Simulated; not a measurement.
# MnRh2Sn, PBEsol: a self-consistent calculation at fixed positions

Program: an electronic-structure code (development build), plane waves with its own PAW datasets. The cell is strained, with displaced atoms. It was generated, and needn't be a real material.

## Input

Lengths are in Å, energies in eV and positions fractional. Keys for the starting density, mixing and convergence are left out.

```yaml
crystal:
  lattice:
    - [-0.089786, 3.273307, 3.218814]
    - [3.098447, -0.105513, 3.234542]
    - [2.968275, 3.158863, 0.024659]
  atoms:
    - { symbol: Mn, position: [0.0044, 0.039362, 9.4e-05], spin: 4.5, spin_axis: [0.68477, 0.72874, 0.00569] }
    - { symbol: Rh, position: [0.239507, 0.254523, 0.244009], spin: -1, spin_axis: [0.68477, 0.72874, 0.00569] }
    - { symbol: Rh, position: [0.703304, 0.757959, 0.750074], spin: 1, spin_axis: [0.68477, 0.72874, 0.00569] }
    - { symbol: Sn, position: [0.49759, 0.489745, 0.499858] }
kpoints:
  mp_grid: { grid: [5, 5, 5], shift: [0.5, 0.5, 0.5] }
magnetization:
  noncollinear: true
  spin_orbit: false
scf:
  occupations: { method: methfessel_paxton, width: 0.1465 }
hamiltonian:
  pseudopotentials: { kind: paw }
  xc: pbesol
basis:
  ecutwfc: 420
```

## Result

- Free energy: -22497.0099 eV per cell, -5624.2525 eV per atom (its zero depends on the PAW datasets)
- Energy extrapolated to zero smearing: -22497.0091 eV per cell
- Valence electrons: 63
- k-points at the start of the run: 63
- Spin: spinor wavefunctions
- Total spin moment of the cell: about (3.2, 3.4, 0.0) μB

Electrons near each atom are the smooth valence density's integral over a sphere (radii in Å: Mn 1.40, Rh 1.40, Sn 1.40). The spheres may overlap, only waves up to 11 Å⁻¹ are summed, and the values aren't ionic charges. The spin moments are the program's own, under a smooth weight round each atom that overlaps its neighbours', so an atom can show some of a neighbour's spin and they needn't add up to the total.

| Atom | Electrons | Spin moment (x, y, z), μB |
|---|---|---|
| Mn 1 | 14.29 | 2.43, 2.59, 0.02 |
| Rh 2 | 16.29 | 0.25, 0.26, 0.00 |
| Rh 3 | 16.29 | 0.24, 0.25, 0.00 |
| Sn 4 | 12.46 | 0.00, 0.00, 0.00 |

Long-wave Fourier components of the smooth valence density, as its integral over the cell times exp(-iG·r), in electrons:

| h k l | d, Å | Re | Im |
|---|---|---|---|
| 0 1 0 | 3.774 | 1.94 | -3.49 |
| 1 0 0 | 3.748 | -0.80 | -0.99 |
| 1 1 1 | 3.608 | 3.70 | -3.55 |
| 0 0 1 | 3.571 | 2.55 | -0.01 |
| 1 0 1 | 3.263 | -2.78 | -4.70 |
| 1 1 0 | 3.214 | -3.36 | -5.44 |
| 0 1 1 | 3.073 | -3.38 | -1.60 |
| 1 -1 0 | 2.318 | 30.5 | 5.10 |
| 2 1 1 | 2.294 | 29.2 | 3.30 |
| 0 1 -1 | 2.286 | 30.4 | -2.62 |
| 1 2 1 | 2.236 | 28.6 | -1.44 |
| 1 0 -1 | 2.207 | 29.1 | 2.30 |
| 1 1 2 | 2.163 | 28.1 | 0.89 |
| 1 -1 1 | 1.994 | 0.76 | 1.54 |

This state isn't known to be the ground state.
